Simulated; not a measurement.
# Co4C4O12, r2SCAN +U: a self-consistent calculation at fixed positions

Program: an electronic-structure code (development build), plane waves with its own PAW datasets. The cell is strained, with displaced atoms. It was generated, and needn't be a real material.

## Input

Lengths are in Å, energies in eV and positions fractional. Keys for the starting density, mixing and convergence are left out.

```yaml
crystal:
  lattice:
    - [4.819551, 2.697019, -5.087235]
    - [-2.328738, 4.01502, 0.059277]
    - [2.382406, 1.442561, 5.112403]
  atoms:
    - { symbol: Co, position: [0.00639, 0.994649, 0.976847], spin: -3.0 }
    - { symbol: Co, position: [0.503022, 0.483485, 0.495813], spin: -3.0 }
    - { symbol: Co, position: [0.989336, 0.493651, 0.482886], spin: 3.0 }
    - { symbol: Co, position: [0.49432, 0.969137, 0.989823], spin: 3.0 }
    - { symbol: C, position: [0.258142, 0.512328, 0.012357] }
    - { symbol: C, position: [0.758263, 0.006435, 0.509474] }
    - { symbol: C, position: [0.239753, 0.988878, 0.496503] }
    - { symbol: C, position: [0.766017, 0.522608, 0.010274] }
    - { symbol: O, position: [0.381284, 0.348394, 0.15679] }
    - { symbol: O, position: [0.884564, 0.85957, 0.623799] }
    - { symbol: O, position: [0.253076, 0.805438, 0.998235] }
    - { symbol: O, position: [0.755523, 0.260887, 0.499326] }
    - { symbol: O, position: [0.108592, 0.338437, 0.869578] }
    - { symbol: O, position: [0.618133, 0.839854, 0.37104] }
    - { symbol: O, position: [0.114987, 0.137041, 0.361971] }
    - { symbol: O, position: [0.615167, 0.61301, 0.866783] }
    - { symbol: O, position: [0.246159, 0.715931, 0.509523] }
    - { symbol: O, position: [0.729327, 0.233122, 0.986664] }
    - { symbol: O, position: [0.386949, 0.130601, 0.633535] }
    - { symbol: O, position: [0.883391, 0.630995, 0.121958] }
kpoints:
  mp_grid: { grid: [3, 4, 3], shift: [0.0, 0.0, 0.0] }
magnetization:
  spin_polarized: true
scf:
  occupations: { method: gaussian, width: 0.0288 }
hamiltonian:
  pseudopotentials: { kind: paw }
  xc: r2scan
  hubbard:
    projectors: all-electron-ortho-atomic
    sites: [{ species: Co, l: d, u_eff: 1.04 }]
basis:
  ecutwfc: 500
```

## Result

- Free energy: -28346.8746 eV per cell, -1417.3437 eV per atom (its zero depends on the PAW datasets)
- Energy extrapolated to zero smearing: -28346.8746 eV per cell
- Valence electrons: 156
- k-points at the start of the run: 19
- Spin: collinear
- Total spin moment of the cell: about 0.0 μB

Electrons near each atom are the smooth valence density's integral over a sphere (radii in Å: Co 1.39, C 1.06, O 0.95). The spheres may overlap, only waves up to 11 Å⁻¹ are summed, and the values aren't ionic charges. The spin moments are the program's own, from other spheres that don't overlap.

| Atom | Electrons | Spin moment, μB |
|---|---|---|
| Co 1 | 16.33 | -2.50 |
| Co 2 | 16.23 | -2.59 |
| Co 3 | 16.13 | 2.60 |
| Co 4 | 16.23 | 2.54 |
| C 5 | 4.95 | 0.00 |
| C 6 | 6.31 | 0.00 |
| C 7 | 5.81 | 0.00 |
| C 8 | 6.62 | 0.00 |
| O 9 | 5.91 | -0.01 |
| O 10 | 6.10 | 0.00 |
| O 11 | 5.91 | -0.01 |
| O 12 | 6.17 | 0.00 |
| O 13 | 5.79 | -0.02 |
| O 14 | 5.88 | -0.01 |
| O 15 | 6.01 | 0.01 |
| O 16 | 5.99 | 0.01 |
| O 17 | 6.01 | 0.01 |
| O 18 | 5.89 | -0.01 |
| O 19 | 5.91 | 0.00 |
| O 20 | 6.35 | 0.00 |

Long-wave Fourier components of the smooth valence density, as the integral over the cell of the density times exp(-iG·r), in electrons:

| h k l | d, Å | Re | Im |
|---|---|---|---|
| 1 0 0 | 7.282 | 0.11 | 0.43 |
| 0 0 1 | 5.646 | -0.62 | 1.20 |
| 1 0 -1 | 5.103 | 0.28 | -2.21 |
| 0 1 0 | 4.640 | 0.60 | 0.61 |
| 1 0 1 | 4.015 | -1.16 | -1.84 |
| 1 -1 0 | 3.941 | 1.55 | -3.10 |
| 1 1 0 | 3.886 | 0.32 | -5.46 |
| 2 0 0 | 3.641 | 29.5 | 0.80 |
| 0 1 1 | 3.613 | 30.4 | 9.37 |
| 0 1 -1 | 3.557 | 30.8 | -1.23 |
| 1 -1 -1 | 3.477 | -0.80 | -0.60 |
| 2 0 -1 | 3.468 | -0.44 | -3.54 |
| 1 1 -1 | 3.391 | -1.15 | -8.69 |
| 1 1 1 | 3.040 | -0.30 | -1.56 |

This state isn't known to be the ground state.
